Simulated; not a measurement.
# Ba2Ti2As2F2, r2SCAN: a self-consistent calculation at fixed positions

Program: an electronic-structure code (development build), plane waves with its own PAW datasets. The cell is a known structure type with other elements put in, at an estimated volume. It was generated, and needn't be a real material.

## Input

Lengths are in Å, energies in eV and positions fractional. Keys for the starting density, mixing and convergence are left out.

```yaml
crystal:
  lattice:
    - [4.20499441, 0.0, 0.0]
    - [0.0, 4.20499441, 0.0]
    - [0.0, 0.0, 9.56813986]
  atoms:
    - { symbol: Ba, position: [0.25, 0.25, 0.33177] }
    - { symbol: Ba, position: [0.75, 0.75, 0.66823] }
    - { symbol: Ti, position: [0.25, 0.75, 0.0] }
    - { symbol: Ti, position: [0.75, 0.25, 0.0] }
    - { symbol: As, position: [0.75, 0.75, 0.1491] }
    - { symbol: As, position: [0.25, 0.25, 0.8509] }
    - { symbol: F, position: [0.25, 0.75, 0.5] }
    - { symbol: F, position: [0.75, 0.25, 0.5] }
kpoints:
  mp_grid: { grid: [4, 4, 2], shift: [0.0, 0.0, 0.5] }
magnetization:
  spin_polarized: false
scf:
  occupations: { method: fermi_dirac, width: 0.0149 }
  lower_state_search: "off"
hamiltonian:
  pseudopotentials: { kind: paw }
  xc: r2scan
basis:
  ecutwfc: 500
```

## Result

- Free energy: -28298.2884 eV per cell, -3537.2860 eV per atom (its zero depends on the PAW datasets)
- Energy extrapolated to zero smearing: -28298.2856 eV per cell
- Valence electrons: 88
- k-points at the start of the run: 6
- Spin: not polarised

Electrons near each atom are the smooth valence density's integral over a sphere (radii in Å: Ba 1.40, Ti 1.40, As 1.40, F 0.96). The spheres may overlap, only waves up to 11 Å⁻¹ are summed, and the values aren't ionic charges.

| Atom | Electrons |
|---|---|
| Ba 1 | 7.37 |
| Ba 2 | 7.37 |
| Ti 3 | 11.02 |
| Ti 4 | 11.02 |
| As 5 | 14.43 |
| As 6 | 14.43 |
| F 7 | 6.74 |
| F 8 | 6.74 |

Long-wave Fourier components of the smooth valence density, as its integral over the cell times exp(-iG·r), in electrons:

| h k l | d, Å | Re | Im |
|---|---|---|---|
| 0 0 1 | 9.568 | 17.3 | 0.00 |
| 0 0 2 | 4.784 | 18.2 | 0.00 |
| 0 1 1 | 3.850 | 10.1 | 0.00 |
| 0 1 -1 | 3.850 | -10.1 | 0.00 |
| 1 0 1 | 3.850 | 10.1 | 0.00 |
| 1 0 -1 | 3.850 | -10.1 | 0.00 |
| 0 0 3 | 3.189 | -8.48 | 0.00 |
| 0 1 2 | 3.158 | 26.4 | 0.00 |
| 0 1 -2 | 3.158 | -26.4 | 0.00 |
| 1 0 2 | 3.158 | 26.4 | 0.00 |
| 1 0 -2 | 3.158 | -26.4 | 0.00 |
| 1 1 0 | 2.973 | -1.52 | 0.00 |
| 1 -1 0 | 2.973 | 1.52 | 0.00 |
| 1 1 1 | 2.839 | -5.43 | 0.00 |

This state isn't known to be the ground state.
